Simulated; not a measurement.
# P4Cu4Hf4, PBE: a self-consistent calculation at fixed positions

Program: an electronic-structure code (development build), plane waves with its own PAW datasets. The cell is strained, with displaced atoms. It was generated, and needn't be a real material.

## Input

Lengths are in Å, energies in eV and positions fractional. Keys for the starting density, mixing and convergence are left out.

```yaml
crystal:
  lattice:
    - [2.098111, 3.333533, -6.162826]
    - [-3.874095, 6.416856, -0.034305]
    - [1.983731, 3.203265, 6.057981]
  atoms:
    - { symbol: P, position: [0.05172, 0.169023, 0.273965] }
    - { symbol: P, position: [0.048829, 0.670549, 0.277829] }
    - { symbol: P, position: [0.545171, 0.176532, 0.77439] }
    - { symbol: P, position: [0.552479, 0.662383, 0.780141] }
    - { symbol: Cu, position: [0.343325, 0.165124, 0.974504] }
    - { symbol: Cu, position: [0.353266, 0.667018, 0.984788] }
    - { symbol: Cu, position: [0.849194, 0.164966, 0.479736] }
    - { symbol: Cu, position: [0.859, 0.662454, 0.486574] }
    - { symbol: Hf, position: [0.007602, 0.000441, 0.002938] }
    - { symbol: Hf, position: [0.000717, 0.501219, 0.997915] }
    - { symbol: Hf, position: [0.49887, 0.00379, 0.501091] }
    - { symbol: Hf, position: [0.498523, 0.498958, 0.50594] }
kpoints:
  mp_grid: { grid: [3, 3, 3], shift: [0.0, 0.5, 0.0] }
magnetization:
  spin_polarized: false
scf:
  occupations: { method: fermi_dirac }
  lower_state_search: "off"
hamiltonian:
  pseudopotentials: { kind: paw }
  xc: pbe
basis:
  ecutwfc: 420
```

## Result

- Free energy: -92407.0287 eV per cell, -7700.5857 eV per atom (its zero depends on the PAW datasets)
- Energy extrapolated to zero smearing: -92406.9525 eV per cell
- Valence electrons: 200
- k-points at the start of the run: 14
- Spin: not polarised

Electrons near each atom are the smooth valence density's integral over a sphere (radii in Å: P 1.39, Cu 1.40, Hf 1.40). The spheres may overlap, only waves up to 11 Å⁻¹ are summed, and the values aren't ionic charges.

| Atom | Electrons |
|---|---|
| P 1 | 4.59 |
| P 2 | 4.56 |
| P 3 | 4.59 |
| P 4 | 4.58 |
| Cu 5 | 18.15 |
| Cu 6 | 18.14 |
| Cu 7 | 18.12 |
| Cu 8 | 18.14 |
| Hf 9 | 23.76 |
| Hf 10 | 23.75 |
| Hf 11 | 23.74 |
| Hf 12 | 23.81 |

Long-wave Fourier components of the smooth valence density, as its integral over the cell times exp(-iG·r), in electrons:

| h k l | d, Å | Re | Im |
|---|---|---|---|
| 0 1 0 | 6.685 | -0.36 | -0.80 |
| 1 0 -1 | 6.109 | 46.3 | -35.4 |
| 1 0 0 | 6.058 | 0.99 | -2.42 |
| 0 0 1 | 5.922 | -0.03 | 1.65 |
| 1 1 0 | 5.770 | 0.09 | -0.60 |
| 0 1 1 | 5.671 | 0.80 | -0.40 |
| 1 -1 -1 | 4.519 | 0.22 | -0.44 |
| 1 1 -1 | 4.500 | 0.09 | -2.05 |
| 1 1 1 | 3.843 | 0.01 | -5.11 |
| 1 -1 0 | 3.801 | -0.10 | -1.97 |
| 0 1 -1 | 3.761 | -0.10 | 2.24 |
| 1 2 0 | 3.591 | -0.25 | -1.12 |
| 0 2 1 | 3.571 | -0.21 | 1.11 |
| 2 0 -1 | 3.545 | -1.47 | -3.73 |

This state isn't known to be the ground state.
